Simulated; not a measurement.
# Ho2C4, r2SCAN: a self-consistent calculation at fixed positions

Program: an electronic-structure code (development build), plane waves with its own PAW datasets. The cell is strained, with displaced atoms. It was generated, and needn't be a real material.

## Input

Lengths are in Å, energies in eV and positions fractional. Keys for the starting density, mixing and convergence are left out.

```yaml
crystal:
  lattice:
    - [-1.750238, 1.869535, 2.981305]
    - [3.629847, 0.052066, 0.045801]
    - [1.85437, 5.658617, -2.949241]
  atoms:
    - { symbol: Ho, position: [0.973009, 0.988142, 0.990637] }
    - { symbol: Ho, position: [0.513491, 0.007472, 0.514639] }
    - { symbol: C, position: [0.099076, 0.414366, 0.297735] }
    - { symbol: C, position: [0.574683, 0.376851, 0.809284] }
    - { symbol: C, position: [0.406686, 0.605289, 0.191662] }
    - { symbol: C, position: [0.894877, 0.608208, 0.687174] }
kpoints:
  mp_grid: { grid: [5, 6, 3], shift: [0.0, 0.5, 0.0] }
magnetization:
  spin_polarized: false
scf:
  occupations: { method: fermi_dirac, width: 0.0818 }
  lower_state_search: standard
hamiltonian:
  pseudopotentials: { kind: paw }
  xc: r2scan
basis:
  ecutwfc: 500
```

## Result

- Free energy: -23664.1106 eV per cell, -3944.0184 eV per atom (its zero depends on the PAW datasets)
- Energy extrapolated to zero smearing: -23663.8544 eV per cell
- Valence electrons: 58
- k-points at the start of the run: 45
- Spin: not polarised

Electrons near each atom are the smooth valence density's integral over a sphere (radii in Å: Ho 1.40, C 1.06). The spheres may overlap, only waves up to 11 Å⁻¹ are summed, and the values aren't ionic charges.

| Atom | Electrons |
|---|---|
| Ho 1 | 19.02 |
| Ho 2 | 18.98 |
| C 3 | 4.37 |
| C 4 | 4.22 |
| C 5 | 4.39 |
| C 6 | 4.22 |

Long-wave Fourier components of the smooth valence density, as the integral over the cell of the density times exp(-iG·r), in electrons:

| h k l | d, Å | Re | Im |
|---|---|---|---|
| 0 0 1 | 6.349 | 0.20 | 2.69 |
| 1 0 0 | 3.540 | -0.49 | 3.60 |
| 0 1 1 | 3.208 | 0.45 | 4.02 |
| 1 0 1 | 3.198 | 19.5 | 0.21 |
| 0 0 2 | 3.175 | 20.2 | -1.27 |
| 0 1 0 | 3.139 | 20.1 | 0.47 |
| 1 -1 0 | 3.106 | -0.02 | 1.71 |
| 1 -1 -1 | 3.069 | 20.0 | 1.06 |
| 1 0 -1 | 2.995 | 28.6 | 1.58 |
| 0 1 2 | 2.649 | 32.6 | -0.15 |
| 1 -1 1 | 2.576 | 32.0 | 0.84 |
| 0 1 -1 | 2.537 | -0.27 | -0.97 |
| 1 -1 -2 | 2.513 | 0.03 | -2.05 |
| 1 0 2 | 2.459 | 0.20 | 6.42 |

This state isn't known to be the ground state. Spin polarisation was switched off, and a magnetic state may lie much lower.
